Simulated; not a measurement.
# Sn4Mn4LaNi2, a composed functional: a self-consistent calculation at fixed positions

Program: an electronic-structure code (development build), plane waves with its own PAW datasets. The cell is a stack of two films. It was generated, and needn't be a real material.

## Input

Lengths are in Å, energies in eV and positions fractional. Keys for the starting density, mixing and convergence are left out.

```yaml
crystal:
  lattice:
    - [4.599056, -0.007549, 0.071889]
    - [-0.008507, 5.233909, 0.063683]
    - [0.15881, 0.12484, 9.788764]
  atoms:
    - { symbol: Sn, position: [0.465591, 0.970383, 0.212788] }
    - { symbol: Sn, position: [0.960024, 0.470045, 0.354974] }
    - { symbol: Mn, position: [0.471171, 0.472552, 0.21052] }
    - { symbol: Mn, position: [0.958318, 0.965377, 0.349472] }
    - { symbol: Mn, position: [0.962784, 0.712946, 0.069448] }
    - { symbol: Mn, position: [0.956215, 0.21765, 0.07524] }
    - { symbol: Sn, position: [0.503091, 0.237051, 0.533758] }
    - { symbol: Sn, position: [0.997083, 0.747584, 0.76393] }
    - { symbol: La, position: [0.499223, 0.245261, 0.885315] }
    - { symbol: Ni, position: [0.005895, 0.257461, 0.64772] }
    - { symbol: Ni, position: [0.500131, 0.748122, 0.650585] }
kpoints:
  mp_grid: { grid: [4, 4, 2], shift: [0.5, 0.5, 0.0] }
magnetization:
  spin_polarized: false
scf:
  occupations: { method: fermi_dirac }
  lower_state_search: "off"
hamiltonian:
  pseudopotentials: { kind: paw }
  xc: { exchange: r2scan, correlation: pbesol }
basis:
  ecutwfc: 500
```

## Result

- Free energy: -57787.3887 eV per cell, -5253.3990 eV per atom (its zero depends on the PAW datasets)
- Energy extrapolated to zero smearing: -57787.0981 eV per cell
- Valence electrons: 163
- k-points at the start of the run: 16
- Spin: not polarised

Electrons near each atom are the smooth valence density's integral over a sphere (radii in Å: Sn 1.40, Mn 1.40, La 1.40, Ni 1.38). The spheres may overlap, only waves up to 11 Å⁻¹ are summed, and the values aren't ionic charges.

| Atom | Electrons |
|---|---|
| Sn 1 | 12.40 |
| Sn 2 | 12.37 |
| Mn 3 | 14.36 |
| Mn 4 | 14.34 |
| Mn 5 | 14.13 |
| Mn 6 | 14.32 |
| Sn 7 | 12.27 |
| Sn 8 | 12.24 |
| La 9 | 8.17 |
| Ni 10 | 17.45 |
| Ni 11 | 17.38 |

Long-wave Fourier components of the smooth valence density, as its integral over the cell times exp(-iG·r), in electrons:

| h k l | d, Å | Re | Im |
|---|---|---|---|
| 0 0 1 | 9.783 | -9.00 | -11.0 |
| 0 1 0 | 5.233 | -0.48 | -6.94 |
| 0 0 2 | 4.891 | -21.8 | -34.8 |
| 0 1 1 | 4.663 | -6.10 | 5.81 |
| 1 0 0 | 4.597 | 17.4 | 7.57 |
| 0 1 -1 | 4.567 | 2.27 | 6.60 |
| 1 0 1 | 4.213 | 12.3 | -1.34 |
| 1 0 -1 | 4.111 | 5.79 | 3.75 |
| 0 1 2 | 3.619 | -0.80 | -14.9 |
| 0 1 -2 | 3.530 | 3.23 | -22.1 |
| 1 -1 0 | 3.460 | 2.54 | 5.74 |
| 1 1 0 | 3.447 | 2.00 | -4.21 |
| 1 0 2 | 3.405 | 5.30 | 17.0 |
| 1 0 -2 | 3.298 | 10.7 | -5.64 |

This state isn't known to be the ground state.
